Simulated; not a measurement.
# As4Bi6, a composed functional: a self-consistent calculation at fixed positions

Program: an electronic-structure code (development build), plane waves with its own PAW datasets. The cell is a known structure type with other elements put in, at an estimated volume. It was generated, and needn't be a real material.

## Input

Lengths are in Å, energies in eV and positions fractional. Keys for the starting density, mixing and convergence are left out.

```yaml
crystal:
  lattice:
    - [0.0, 4.015695, 0.0]
    - [7.17114, -2.007847, 0.0]
    - [0.880248, 0.0, -9.849385]
  atoms:
    - { symbol: As, position: [0.2026, 0.4052, 0.8592] }
    - { symbol: As, position: [0.7974, 0.5948, 0.1408] }
    - { symbol: As, position: [0.6133, 0.2266, 0.5594] }
    - { symbol: As, position: [0.3867, 0.7734, 0.4406] }
    - { symbol: Bi, position: [0.0289, 0.0578, 0.7132] }
    - { symbol: Bi, position: [0.9711, 0.9422, 0.2868] }
    - { symbol: Bi, position: [0.7777, 0.5554, 0.661] }
    - { symbol: Bi, position: [0.2223, 0.4446, 0.339] }
    - { symbol: Bi, position: [0.3744, 0.7488, 0.9645] }
    - { symbol: Bi, position: [0.6256, 0.2512, 0.0355] }
kpoints:
  mp_grid: { grid: [4, 2, 1], shift: [0, 0, 0] }
magnetization:
  spin_polarized: false
scf:
  occupations: { method: gaussian, width: 0.0379 }
hamiltonian:
  pseudopotentials: { kind: paw }
  xc:
    exchange: pbe
    correlation: pbe
    exx: { coeff: 0.354, omega: 0.194 }
basis:
  ecutwfc: 420
```

## Result

The hybrid ran on the mesh above. Its free energy and density were then corrected to a 5×3×2 mesh, by adding the change that a PBE run showed between the two meshes.

- Free energy: -93839.9167 eV per cell, -9383.9917 eV per atom (its zero depends on the PAW datasets)
- Valence electrons: 150
- k-points at the start of the run: 6
- Spin: not polarised

Electrons near each atom are the smooth valence density's integral over a sphere (radii in Å: As 1.40, Bi 1.40). The spheres may overlap, only waves up to 11 Å⁻¹ are summed, and the values aren't ionic charges.

| Atom | Electrons |
|---|---|
| As 1 | 14.06 |
| As 2 | 14.06 |
| As 3 | 14.04 |
| As 4 | 14.04 |
| Bi 5 | 12.76 |
| Bi 6 | 12.76 |
| Bi 7 | 12.76 |
| Bi 8 | 12.76 |
| Bi 9 | 12.77 |
| Bi 10 | 12.77 |

Long-wave Fourier components of the smooth valence density, as its integral over the cell times exp(-iG·r), in electrons:

| h k l | d, Å | Re | Im |
|---|---|---|---|
| 0 0 1 | 9.849 | -2.54 | 0.00 |
| 0 1 0 | 7.143 | -19.1 | 0.00 |
| 0 1 1 | 6.044 | 6.37 | 0.00 |
| 0 1 -1 | 5.552 | -27.5 | 0.00 |
| 0 0 2 | 4.925 | 3.79 | 0.00 |
| 0 1 2 | 4.234 | -11.4 | 0.00 |
| 0 1 -2 | 3.896 | 6.18 | 0.00 |
| 1 -1 0 | 3.866 | -1.86 | 0.00 |
| 1 0 0 | 3.866 | -1.86 | 0.00 |
| 1 -1 -1 | 3.628 | 2.98 | 0.00 |
| 1 0 1 | 3.628 | 2.96 | 0.00 |
| 0 2 0 | 3.571 | -3.67 | 0.00 |
| 1 0 -1 | 3.570 | -0.58 | 0.00 |
| 1 -1 1 | 3.570 | -0.56 | 0.00 |

This state isn't known to be the ground state.
